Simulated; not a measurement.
# Br2Li2B4H8, PBE: a self-consistent calculation at fixed positions

Program: an electronic-structure code (development build), plane waves with its own PAW datasets. The cell is disordered. It was generated, and needn't be a real material.

## Input

Lengths are in Å, energies in eV and positions fractional. Keys for the starting density, mixing and convergence are left out.

```yaml
crystal:
  lattice:
    - [5.608036, 0.203711, 0.241733]
    - [0.236443, 5.805653, 0.626776]
    - [0.380716, 1.174862, 6.05869]
  atoms:
    - { symbol: Br, position: [0.303337, 0.720938, 0.866543] }
    - { symbol: Br, position: [0.788327, 0.846841, 0.921269] }
    - { symbol: Li, position: [0.958631, 0.180051, 0.377048] }
    - { symbol: Li, position: [0.994319, 0.364181, 0.788106] }
    - { symbol: B, position: [0.403668, 0.938027, 0.418651] }
    - { symbol: B, position: [0.353742, 0.455635, 0.301196] }
    - { symbol: B, position: [0.550925, 0.303973, 0.008499] }
    - { symbol: B, position: [0.583156, 0.533208, 0.57434] }
    - { symbol: H, position: [0.232216, 0.637438, 0.51623] }
    - { symbol: H, position: [0.327875, 0.124242, 0.718279] }
    - { symbol: H, position: [0.232917, 0.163747, 0.075745] }
    - { symbol: H, position: [0.42297, 0.028008, 0.958533] }
    - { symbol: H, position: [0.697906, 0.010812, 0.210268] }
    - { symbol: H, position: [0.908599, 0.574691, 0.410316] }
    - { symbol: H, position: [0.551802, 0.193301, 0.502017] }
    - { symbol: H, position: [0.037358, 0.813605, 0.295167] }
kpoints:
  mp_grid: { grid: [3, 3, 3], shift: [0.5, 0.0, 0.5] }
magnetization:
  spin_polarized: false
scf:
  occupations: { method: fermi_dirac }
  lower_state_search: "off"
hamiltonian:
  pseudopotentials: { kind: paw }
  xc: pbe
basis:
  ecutwfc: 420
```

## Result

- Free energy: -6705.8212 eV per cell, -419.1138 eV per atom (its zero depends on the PAW datasets)
- Energy extrapolated to zero smearing: -6705.7579 eV per cell
- Valence electrons: 40
- k-points at the start of the run: 14
- Spin: not polarised

Electrons near each atom are the smooth valence density's integral over a sphere (radii in Å: Br 1.40, Li 1.40, B 1.15, H 0.66). The spheres may overlap, only waves up to 11 Å⁻¹ are summed, and the values aren't ionic charges.

| Atom | Electrons |
|---|---|
| Br 1 | 6.00 |
| Br 2 | 5.99 |
| Li 3 | 2.38 |
| Li 4 | 2.39 |
| B 5 | 2.04 |
| B 6 | 2.05 |
| B 7 | 2.07 |
| B 8 | 2.04 |
| H 9 | 0.48 |
| H 10 | 0.49 |
| H 11 | 0.51 |
| H 12 | 0.48 |
| H 13 | 0.50 |
| H 14 | 0.50 |
| H 15 | 0.51 |
| H 16 | 0.48 |

Long-wave Fourier components of the smooth valence density, as its integral over the cell times exp(-iG·r), in electrons:

| h k l | d, Å | Re | Im |
|---|---|---|---|
| 0 0 1 | 5.881 | 3.73 | 3.54 |
| 1 0 0 | 5.575 | -3.72 | -1.80 |
| 0 1 0 | 5.574 | 0.55 | 3.81 |
| 0 1 1 | 4.800 | -1.68 | 2.42 |
| 1 0 1 | 4.243 | -0.10 | 1.16 |
| 1 1 0 | 4.046 | 1.42 | 1.55 |
| 1 0 -1 | 3.874 | -0.54 | 1.45 |
| 1 1 1 | 3.871 | 0.68 | 3.98 |
| 1 -1 0 | 3.845 | -0.51 | 2.82 |
| 0 1 -1 | 3.563 | 5.60 | 4.40 |
| 1 -1 -1 | 3.442 | 2.10 | 2.67 |
| 1 -1 1 | 3.033 | 0.28 | -1.32 |
| 0 1 2 | 2.982 | -2.05 | 2.83 |
| 1 1 -1 | 2.972 | -3.00 | 3.69 |

This state isn't known to be the ground state.
